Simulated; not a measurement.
# Cd2Cl8, BLYP: a self-consistent calculation at fixed positions

Program: an electronic-structure code (development build), plane waves with its own PAW datasets. The cell is a known structure type with other elements put in, at an estimated volume. It was generated, and needn't be a real material.

## Input

Lengths are in Å, energies in eV and positions fractional. Keys for the starting density, mixing and convergence are left out.

```yaml
crystal:
  lattice:
    - [5.884107, 0.0, 0.0]
    - [0.0, 5.794785, 0.0]
    - [1.407172, 0.0, 8.436056]
  atoms:
    - { symbol: Cd, position: [0.0, 0.0, 0.0] }
    - { symbol: Cd, position: [0.0, 0.5, 0.5] }
    - { symbol: Cl, position: [0.259, 0.295, 0.75] }
    - { symbol: Cl, position: [0.741, 0.795, 0.75] }
    - { symbol: Cl, position: [0.741, 0.705, 0.25] }
    - { symbol: Cl, position: [0.259, 0.205, 0.25] }
    - { symbol: Cl, position: [0.398, 0.897, 0.403] }
    - { symbol: Cl, position: [0.602, 0.397, 0.097] }
    - { symbol: Cl, position: [0.602, 0.103, 0.597] }
    - { symbol: Cl, position: [0.398, 0.603, 0.903] }
kpoints:
  mp_grid: { grid: [3, 3, 2], shift: [0.5, 0.5, 0.0] }
magnetization:
  spin_polarized: false
scf:
  occupations: { method: fermi_dirac }
  lower_state_search: "off"
hamiltonian:
  pseudopotentials: { kind: paw }
  xc: blyp
basis:
  ecutwfc: 420
```

## Result

- Free energy: -25212.8281 eV per cell, -2521.2828 eV per atom (its zero depends on the PAW datasets)
- Energy extrapolated to zero smearing: -25212.6556 eV per cell
- Valence electrons: 96
- k-points at the start of the run: 8
- Spin: not polarised

Electrons near each atom are the smooth valence density's integral over a sphere (radii in Å: Cd 1.40, Cl 1.28). The spheres may overlap, only waves up to 11 Å⁻¹ are summed, and the values aren't ionic charges.

| Atom | Electrons |
|---|---|
| Cd 1 | 18.34 |
| Cd 2 | 18.34 |
| Cl 3 | 6.09 |
| Cl 4 | 6.09 |
| Cl 5 | 6.09 |
| Cl 6 | 6.09 |
| Cl 7 | 6.10 |
| Cl 8 | 6.10 |
| Cl 9 | 6.10 |
| Cl 10 | 6.10 |

Long-wave Fourier components of the smooth valence density, as its integral over the cell times exp(-iG·r), in electrons:

| h k l | d, Å | Re | Im |
|---|---|---|---|
| 1 0 0 | 5.804 | 15.2 | 0.00 |
| 0 1 1 | 4.777 | 19.3 | 0.00 |
| 0 1 -1 | 4.777 | 19.3 | 0.00 |
| 0 0 2 | 4.218 | 18.8 | 0.00 |
| 1 1 0 | 4.101 | -11.3 | 0.00 |
| 1 -1 0 | 4.101 | 11.3 | 0.00 |
| 1 1 1 | 3.869 | 30.2 | 0.00 |
| 1 -1 1 | 3.869 | 30.2 | 0.00 |
| 1 0 2 | 3.715 | 36.1 | 0.00 |
| 1 1 -1 | 3.530 | 47.4 | 0.00 |
| 1 -1 -1 | 3.530 | 47.4 | 0.00 |
| 0 1 2 | 3.410 | -9.13 | 0.00 |
| 0 1 -2 | 3.410 | 9.13 | 0.00 |
| 1 0 -2 | 3.173 | 16.1 | 0.00 |

This state isn't known to be the ground state.
